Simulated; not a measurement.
# TaRh3, r2SCAN: a self-consistent calculation at fixed positions

Program: an electronic-structure code (development build), plane waves with its own PAW datasets. The cell is a known structure type with other elements put in, at an estimated volume. It was generated, and needn't be a real material.

## Input

Lengths are in Å, energies in eV and positions fractional. Keys for the starting density, mixing and convergence are left out.

```yaml
crystal:
  lattice:
    - [3.855683, 0.0, 0.0]
    - [0.0, 3.855683, 0.0]
    - [0.0, 0.0, 3.855683]
  atoms:
    - { symbol: Ta, position: [0.0, 0.0, 0.0] }
    - { symbol: Rh, position: [0.0, 0.5, 0.5] }
    - { symbol: Rh, position: [0.5, 0.0, 0.5] }
    - { symbol: Rh, position: [0.5, 0.5, 0.0] }
kpoints:
  mp_grid: { grid: [5, 5, 5], shift: [0.0, 0.0, 0.0] }
magnetization:
  spin_polarized: false
scf:
  occupations: { method: fermi_dirac }
  lower_state_search: "off"
hamiltonian:
  pseudopotentials: { kind: paw }
  xc: r2scan
basis:
  ecutwfc: 500
```

## Result

- Free energy: -29192.7428 eV per cell, -7298.1857 eV per atom (its zero depends on the PAW datasets)
- Energy extrapolated to zero smearing: -29192.7012 eV per cell
- Valence electrons: 64
- k-points at the start of the run: 10
- Spin: not polarised

Electrons near each atom are the smooth valence density's integral over a sphere (radii in Å: Ta 1.40, Rh 1.40). The spheres may overlap, only waves up to 11 Å⁻¹ are summed, and the values aren't ionic charges.

| Atom | Electrons |
|---|---|
| Ta 1 | 11.28 |
| Rh 2 | 16.57 |
| Rh 3 | 16.57 |
| Rh 4 | 16.57 |

Long-wave Fourier components of the smooth valence density, as its integral over the cell times exp(-iG·r), in electrons:

| h k l | d, Å | Re | Im |
|---|---|---|---|
| 0 0 1 | 3.856 | -4.40 | 0.00 |
| 0 1 0 | 3.856 | -4.40 | 0.00 |
| 1 0 0 | 3.856 | -4.40 | 0.00 |
| 0 1 1 | 2.726 | -4.06 | 0.00 |
| 0 1 -1 | 2.726 | -4.06 | 0.00 |
| 1 0 1 | 2.726 | -4.06 | 0.00 |
| 1 0 -1 | 2.726 | -4.06 | 0.00 |
| 1 1 0 | 2.726 | -4.06 | 0.00 |
| 1 -1 0 | 2.726 | -4.06 | 0.00 |
| 1 1 1 | 2.226 | 27.4 | 0.00 |
| 1 1 -1 | 2.226 | 27.4 | 0.00 |
| 1 -1 1 | 2.226 | 27.4 | 0.00 |
| 1 -1 -1 | 2.226 | 27.4 | 0.00 |
| 0 0 2 | 1.928 | 21.9 | 0.00 |

This state isn't known to be the ground state.
